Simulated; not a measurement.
# MgPt2Be2, r2SCAN: a self-consistent calculation at fixed positions

Program: an electronic-structure code (development build), plane waves with its own PAW datasets. The cell is a known structure type with other elements put in, at an estimated volume. It was generated, and needn't be a real material.

## Input

Lengths are in Å, energies in eV and positions fractional. Keys for the starting density, mixing and convergence are left out.

```yaml
crystal:
  lattice:
    - [1.625947, 2.816217, 0.0]
    - [-1.625947, 2.816217, 0.0]
    - [0.0, 0.0, 5.598631]
  atoms:
    - { symbol: Mg, position: [0.0, 0.0, 0.0] }
    - { symbol: Pt, position: [0.33333, 0.33334, 0.2759] }
    - { symbol: Pt, position: [0.66667, 0.66666, 0.7241] }
    - { symbol: Be, position: [0.33333, 0.33334, 0.622] }
    - { symbol: Be, position: [0.66667, 0.66666, 0.378] }
kpoints:
  mp_grid: { grid: [6, 6, 3], shift: [0.0, 0.0, 0.5] }
magnetization:
  spin_polarized: false
scf:
  occupations: { method: gaussian, width: 0.0143 }
  lower_state_search: "off"
hamiltonian:
  pseudopotentials: { kind: paw }
  xc: r2scan
basis:
  ecutwfc: 500
```

## Result

- Free energy: -27183.0779 eV per cell, -5436.6156 eV per atom (its zero depends on the PAW datasets)
- Energy extrapolated to zero smearing: -27183.0779 eV per cell
- Valence electrons: 50
- k-points at the start of the run: 17
- Spin: not polarised

Electrons near each atom are the smooth valence density's integral over a sphere (radii in Å: Mg 1.40, Pt 1.40, Be 1.31). The spheres may overlap, only waves up to 11 Å⁻¹ are summed, and the values aren't ionic charges.

| Atom | Electrons |
|---|---|
| Mg 1 | 10.07 |
| Pt 2 | 17.94 |
| Pt 3 | 17.94 |
| Be 4 | 4.93 |
| Be 5 | 4.93 |

Long-wave Fourier components of the smooth valence density, as its integral over the cell times exp(-iG·r), in electrons:

| h k l | d, Å | Re | Im |
|---|---|---|---|
| 0 0 1 | 5.599 | 1.69 | 0.00 |
| 0 1 0 | 2.816 | -3.95 | 0.00 |
| 1 0 0 | 2.816 | -3.95 | 0.00 |
| 1 1 0 | 2.816 | -3.95 | 0.00 |
| 0 0 2 | 2.799 | -12.4 | 0.00 |
| 1 0 1 | 2.516 | -6.67 | 0.00 |
| 1 0 -1 | 2.516 | 23.2 | 0.00 |
| 0 1 1 | 2.516 | -6.67 | 0.00 |
| 0 1 -1 | 2.516 | 23.2 | 0.00 |
| 1 1 1 | 2.516 | 23.2 | 0.00 |
| 1 1 -1 | 2.516 | -6.67 | 0.00 |
| 0 1 2 | 1.985 | 15.1 | 0.00 |
| 0 1 -2 | 1.985 | 8.29 | 0.00 |
| 1 0 2 | 1.985 | 15.1 | 0.00 |

This state isn't known to be the ground state.
